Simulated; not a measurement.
# Sr3Sb4Li4, PBEsol: a self-consistent calculation at fixed positions

Program: an electronic-structure code (development build), plane waves with its own PAW datasets. The cell is strained, with displaced atoms. It was generated, and needn't be a real material.

## Input

Lengths are in Å, energies in eV and positions fractional. Keys for the starting density, mixing and convergence are left out.

```yaml
crystal:
  lattice:
    - [0.028324, 4.863619, -0.009736]
    - [-0.020808, -0.014963, 7.851959]
    - [8.109392, 2.48526, -3.952821]
  atoms:
    - { symbol: Sr, position: [0.522405, 0.998607, 0.994318] }
    - { symbol: Sb, position: [0.993267, 0.314139, 0.005518] }
    - { symbol: Sb, position: [0.009215, 0.688238, 0.003263] }
    - { symbol: Sb, position: [0.284588, 0.205728, 0.42669] }
    - { symbol: Sb, position: [0.697809, 0.800712, 0.588781] }
    - { symbol: Sr, position: [0.338626, 0.640782, 0.262659] }
    - { symbol: Sr, position: [0.624367, 0.368196, 0.762569] }
    - { symbol: Li, position: [0.815738, 0.3595, 0.365821] }
    - { symbol: Li, position: [0.158118, 0.019671, 0.653012] }
    - { symbol: Li, position: [0.830985, 0.988956, 0.35432] }
    - { symbol: Li, position: [0.158981, 0.62908, 0.626846] }
kpoints:
  mp_grid: { grid: [4, 3, 3], shift: [0.0, 0.0, 0.5] }
magnetization:
  spin_polarized: false
scf:
  occupations: { method: fermi_dirac, width: 0.0319 }
  lower_state_search: "off"
hamiltonian:
  pseudopotentials: { kind: paw }
  xc: pbesol
basis:
  ecutwfc: 420
```

## Result

- Free energy: -36930.3288 eV per cell, -3357.3026 eV per atom (its zero depends on the PAW datasets)
- Energy extrapolated to zero smearing: -36930.3243 eV per cell
- Valence electrons: 102
- k-points at the start of the run: 19
- Spin: not polarised

Electrons near each atom are the smooth valence density's integral over a sphere (radii in Å: Sr 1.40, Sb 1.40, Li 1.40). The spheres may overlap, only waves up to 11 Å⁻¹ are summed, and the values aren't ionic charges.

| Atom | Electrons |
|---|---|
| Sr 1 | 8.00 |
| Sb 2 | 13.16 |
| Sb 3 | 13.15 |
| Sb 4 | 13.15 |
| Sb 5 | 13.17 |
| Sr 6 | 7.99 |
| Sr 7 | 7.99 |
| Li 8 | 2.56 |
| Li 9 | 2.61 |
| Li 10 | 2.60 |
| Li 11 | 2.58 |

Long-wave Fourier components of the smooth valence density, as its integral over the cell times exp(-iG·r), in electrons:

| h k l | d, Å | Re | Im |
|---|---|---|---|
| 0 0 1 | 8.084 | 5.15 | 0.72 |
| 0 1 -1 | 7.078 | -7.06 | -0.82 |
| 0 1 0 | 7.048 | -3.25 | 0.03 |
| 1 0 1 | 4.672 | 3.76 | -0.39 |
| 1 0 0 | 4.643 | 6.50 | -0.31 |
| 0 1 -2 | 4.455 | -12.9 | -0.86 |
| 0 1 1 | 4.433 | -12.1 | 0.78 |
| 1 -1 1 | 4.142 | -22.4 | 1.39 |
| 1 1 0 | 4.127 | -20.3 | 1.45 |
| 0 0 2 | 4.042 | 25.8 | 0.10 |
| 0 2 -1 | 3.926 | 18.2 | 0.10 |
| 1 -1 2 | 3.705 | 3.85 | 0.55 |
| 1 1 1 | 3.686 | 3.77 | 0.07 |
| 1 -1 0 | 3.667 | -0.66 | 1.86 |

This state isn't known to be the ground state.
